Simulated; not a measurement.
# H4O8S2N, r2SCAN: a self-consistent calculation at fixed positions

Program: an electronic-structure code (development build), plane waves with its own PAW datasets. The cell is a crystal's, with a point defect. It was generated, and needn't be a real material.

## Input

Lengths are in Å, energies in eV and positions fractional. Keys for the starting density, mixing and convergence are left out.

```yaml
crystal:
  lattice:
    - [4.269002, 2.587646, 0.0607]
    - [4.20811, -2.489298, 0.212508]
    - [-1.2884, -2.297025, -8.38716]
  atoms:
    - { symbol: H, position: [0.322078, 0.805203, 0.855848] }
    - { symbol: H, position: [0.831045, 0.517812, 0.644299] }
    - { symbol: H, position: [0.656059, 0.193377, 0.138015] }
    - { symbol: H, position: [0.157112, 0.511054, 0.337977] }
    - { symbol: O, position: [0.596089, 0.902343, 0.829589] }
    - { symbol: O, position: [0.797838, 0.205307, 0.687435] }
    - { symbol: O, position: [0.437956, 0.089927, 0.189868] }
    - { symbol: O, position: [0.203623, 0.770211, 0.331531] }
    - { symbol: S, position: [0.815, 0.92856, 0.758782] }
    - { symbol: S, position: [0.168076, 0.060393, 0.243113] }
    - { symbol: O, position: [0.182067, 0.747527, 0.873857] }
    - { symbol: O, position: [0.878544, 0.722572, 0.614135] }
    - { symbol: O, position: [0.838413, 0.22745, 0.101229] }
    - { symbol: O, position: [0.159111, 0.249448, 0.364138] }
    - { symbol: "N", position: [0.617117, 0.238783, 0.409297] }
kpoints:
  mp_grid: { grid: [4, 4, 2], shift: [0.5, 0.5, 0.0] }
magnetization:
  spin_polarized: true
scf:
  occupations: { method: methfessel_paxton, width: 0.1351 }
hamiltonian:
  pseudopotentials: { kind: paw }
  xc: r2scan
total_charge: -2
basis:
  ecutwfc: 500
```

## Result

- Free energy: -6784.5054 eV per cell, -452.3004 eV per atom (its zero depends on the PAW datasets)
- Energy extrapolated to zero smearing: -6784.5054 eV per cell
- Valence electrons: 71
- k-points at the start of the run: 16
- Spin: collinear
- Total spin moment of the cell: about 1.3 μB

Electrons near each atom are the smooth valence density's integral over a sphere (radii in Å: H 0.66, O 0.95, S 1.32, N 1.02). The spheres may overlap, only waves up to 11 Å⁻¹ are summed, and the values aren't ionic charges. The spin moments are the program's own, from other spheres that don't overlap.

| Atom | Electrons | Spin moment, μB |
|---|---|---|
| H 1 | 1.19 | 0.00 |
| H 2 | 0.65 | -0.01 |
| H 3 | 0.74 | -0.01 |
| H 4 | 0.57 | -0.03 |
| O 5 | 5.97 | -0.05 |
| O 6 | 5.97 | -0.02 |
| O 7 | 5.82 | -0.03 |
| O 8 | 5.89 | -0.06 |
| S 9 | 9.29 | -0.05 |
| S 10 | 9.34 | -0.07 |
| O 11 | 6.06 | -0.02 |
| O 12 | 5.87 | 0.00 |
| O 13 | 5.91 | -0.05 |
| O 14 | 6.17 | 0.03 |
| N 15 | 4.37 | 1.68 |

Long-wave Fourier components of the smooth valence density, as its integral over the cell times exp(-iG·r), in electrons:

| h k l | d, Å | Re | Im |
|---|---|---|---|
| 0 0 1 | 8.406 | -3.02 | -2.66 |
| 1 0 -1 | 4.298 | 13.8 | -3.28 |
| 0 1 0 | 4.287 | 16.7 | -3.51 |
| 1 0 0 | 4.211 | 5.38 | 2.74 |
| 0 0 2 | 4.203 | -17.4 | 5.58 |
| 1 1 0 | 4.171 | 4.20 | 5.35 |
| 1 1 -1 | 4.037 | 11.6 | -2.91 |
| 0 1 1 | 4.003 | -10.6 | 1.27 |
| 0 1 -1 | 3.659 | 19.7 | 3.08 |
| 1 0 -2 | 3.532 | -17.6 | 6.11 |
| 1 1 1 | 3.494 | -4.83 | -3.23 |
| 1 0 1 | 3.391 | -19.4 | 1.58 |
| 1 1 -2 | 3.269 | 3.95 | -1.73 |
| 0 1 2 | 3.183 | -19.0 | -0.28 |

This state isn't known to be the ground state.
